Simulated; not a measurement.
# F6LuPb, r2SCAN: a self-consistent calculation at fixed positions

Program: an electronic-structure code (development build), plane waves with its own PAW datasets. The cell is a known structure type with other elements put in, then strained and with its atoms displaced. It was generated, and needn't be a real material.

## Input

Lengths are in Å, energies in eV and positions fractional. Keys for the starting density, mixing and convergence are left out.

```yaml
crystal:
  lattice:
    - [4.843184, 0.043872, -0.01669]
    - [-0.532409, 4.825927, 0.044332]
    - [-0.598269, -0.615346, 4.723054]
  atoms:
    - { symbol: F, position: [0.241568, 0.260476, 0.830416] }
    - { symbol: F, position: [0.854926, 0.291836, 0.261122] }
    - { symbol: F, position: [0.308217, 0.847445, 0.270805] }
    - { symbol: F, position: [0.721042, 0.74007, 0.131858] }
    - { symbol: F, position: [0.725223, 0.138439, 0.698643] }
    - { symbol: F, position: [0.137059, 0.729275, 0.737675] }
    - { symbol: Lu, position: [0.47172, 0.482681, 0.493026] }
    - { symbol: Pb, position: [0.999864, 0.007264, 0.978556] }
kpoints:
  mp_grid: { grid: [4, 4, 4], shift: [0.5, 0.0, 0.0] }
magnetization:
  spin_polarized: false
scf:
  occupations: { method: fermi_dirac, width: 0.0496 }
  lower_state_search: "off"
hamiltonian:
  pseudopotentials: { kind: paw }
  xc: r2scan
basis:
  ecutwfc: 500
```

## Result

- Free energy: -31524.9273 eV per cell, -3940.6159 eV per atom (its zero depends on the PAW datasets)
- Energy extrapolated to zero smearing: -31524.9153 eV per cell
- Valence electrons: 81
- k-points at the start of the run: 32
- Spin: not polarised

Electrons near each atom are the smooth valence density's integral over a sphere (radii in Å: F 0.96, Lu 1.40, Pb 1.40). The spheres may overlap, only waves up to 11 Å⁻¹ are summed, and the values aren't ionic charges.

| Atom | Electrons |
|---|---|
| F 1 | 6.85 |
| F 2 | 6.74 |
| F 3 | 6.74 |
| F 4 | 6.75 |
| F 5 | 6.80 |
| F 6 | 6.82 |
| Lu 7 | 22.45 |
| Pb 8 | 12.84 |

Long-wave Fourier components of the smooth valence density, as its integral over the cell times exp(-iG·r), in electrons:

| h k l | d, Å | Re | Im |
|---|---|---|---|
| 0 1 0 | 4.796 | -5.64 | -2.17 |
| 1 0 0 | 4.771 | -5.95 | -3.17 |
| 0 0 1 | 4.726 | -6.73 | 0.96 |
| 1 0 -1 | 3.623 | 18.9 | -1.16 |
| 1 -1 0 | 3.597 | 17.6 | 3.78 |
| 0 1 -1 | 3.587 | 17.9 | 0.66 |
| 1 1 0 | 3.202 | 27.8 | 2.62 |
| 0 1 1 | 3.182 | 30.2 | 6.08 |
| 1 0 1 | 3.143 | 31.5 | 7.25 |
| 1 1 -1 | 2.896 | 0.28 | -6.73 |
| 1 -1 -1 | 2.886 | -1.50 | -2.92 |
| 1 -1 1 | 2.839 | 0.46 | 1.47 |
| 1 1 1 | 2.459 | -31.6 | -5.96 |
| 0 2 0 | 2.398 | -0.32 | 3.64 |

This state isn't known to be the ground state.
